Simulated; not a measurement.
# Cs2SnAgCl6, PBE with spin-orbit coupling: a self-consistent calculation at fixed positions

Program: an electronic-structure code (development build), plane waves with its own PAW datasets. The cell is a known structure type with other elements put in, at an estimated volume. It was generated, and needn't be a real material.

## Input

Lengths are in Å, energies in eV and positions fractional. Keys for the starting density, mixing and convergence are left out.

```yaml
crystal:
  lattice:
    - [0.0, 5.226285, 5.226285]
    - [5.226285, 0.0, 5.226285]
    - [5.226285, 5.226285, 0.0]
  atoms:
    - { symbol: Cs, position: [0.25, 0.25, 0.25] }
    - { symbol: Cs, position: [0.75, 0.75, 0.75] }
    - { symbol: Sn, position: [0.0, 0.0, 0.0] }
    - { symbol: Ag, position: [0.5, 0.5, 0.5] }
    - { symbol: Cl, position: [0.76021, 0.23979, 0.23979] }
    - { symbol: Cl, position: [0.23979, 0.76021, 0.23979] }
    - { symbol: Cl, position: [0.23979, 0.76021, 0.76021] }
    - { symbol: Cl, position: [0.76021, 0.23979, 0.76021] }
    - { symbol: Cl, position: [0.23979, 0.23979, 0.76021] }
    - { symbol: Cl, position: [0.76021, 0.76021, 0.23979] }
kpoints:
  mp_grid: { grid: [3, 3, 3], shift: [0.0, 0.0, 0.0] }
magnetization:
  noncollinear: true
  spin_orbit: true
scf:
  occupations: { method: fermi_dirac, width: 0.0914 }
hamiltonian:
  pseudopotentials: { kind: paw_fr }
  xc: pbe
basis:
  ecutwfc: 420
```

## Result

- Free energy: -31459.2563 eV per cell, -3145.9256 eV per atom (its zero depends on the PAW datasets)
- Energy extrapolated to zero smearing: -31459.2410 eV per cell
- Valence electrons: 93
- k-points at the start of the run: 4
- Spin: spinor wavefunctions, with every site's spin moment under 0.01 μB

Electrons near each atom are the smooth valence density's integral over a sphere (radii in Å: Cs 1.40, Sn 1.40, Ag 1.40, Cl 1.28). The spheres may overlap, only waves up to 11 Å⁻¹ are summed, and the values aren't ionic charges.

| Atom | Electrons |
|---|---|
| Cs 1 | 6.68 |
| Cs 2 | 6.68 |
| Sn 3 | 12.27 |
| Ag 4 | 17.88 |
| Cl 5 | 6.24 |
| Cl 6 | 6.24 |
| Cl 7 | 6.24 |
| Cl 8 | 6.24 |
| Cl 9 | 6.24 |
| Cl 10 | 6.24 |

Long-wave Fourier components of the smooth valence density, as its integral over the cell times exp(-iG·r), in electrons:

| h k l | d, Å | Re | Im |
|---|---|---|---|
| 0 0 1 | 6.035 | -2.87 | 0.00 |
| 0 1 0 | 6.035 | -2.87 | 0.00 |
| 1 0 0 | 6.035 | -2.87 | 0.00 |
| 1 1 1 | 6.035 | -2.87 | 0.00 |
| 0 1 1 | 5.226 | 26.9 | 0.00 |
| 1 0 1 | 5.226 | 26.9 | 0.00 |
| 1 1 0 | 5.226 | 26.9 | 0.00 |
| 0 1 -1 | 3.696 | 23.3 | 0.00 |
| 1 0 -1 | 3.696 | 23.3 | 0.00 |
| 1 1 2 | 3.696 | 23.3 | 0.00 |
| 1 -1 0 | 3.696 | 23.3 | 0.00 |
| 1 2 1 | 3.696 | 23.3 | 0.00 |
| 2 1 1 | 3.696 | 23.3 | 0.00 |
| 0 1 2 | 3.152 | -5.17 | 0.00 |

This state isn't known to be the ground state.
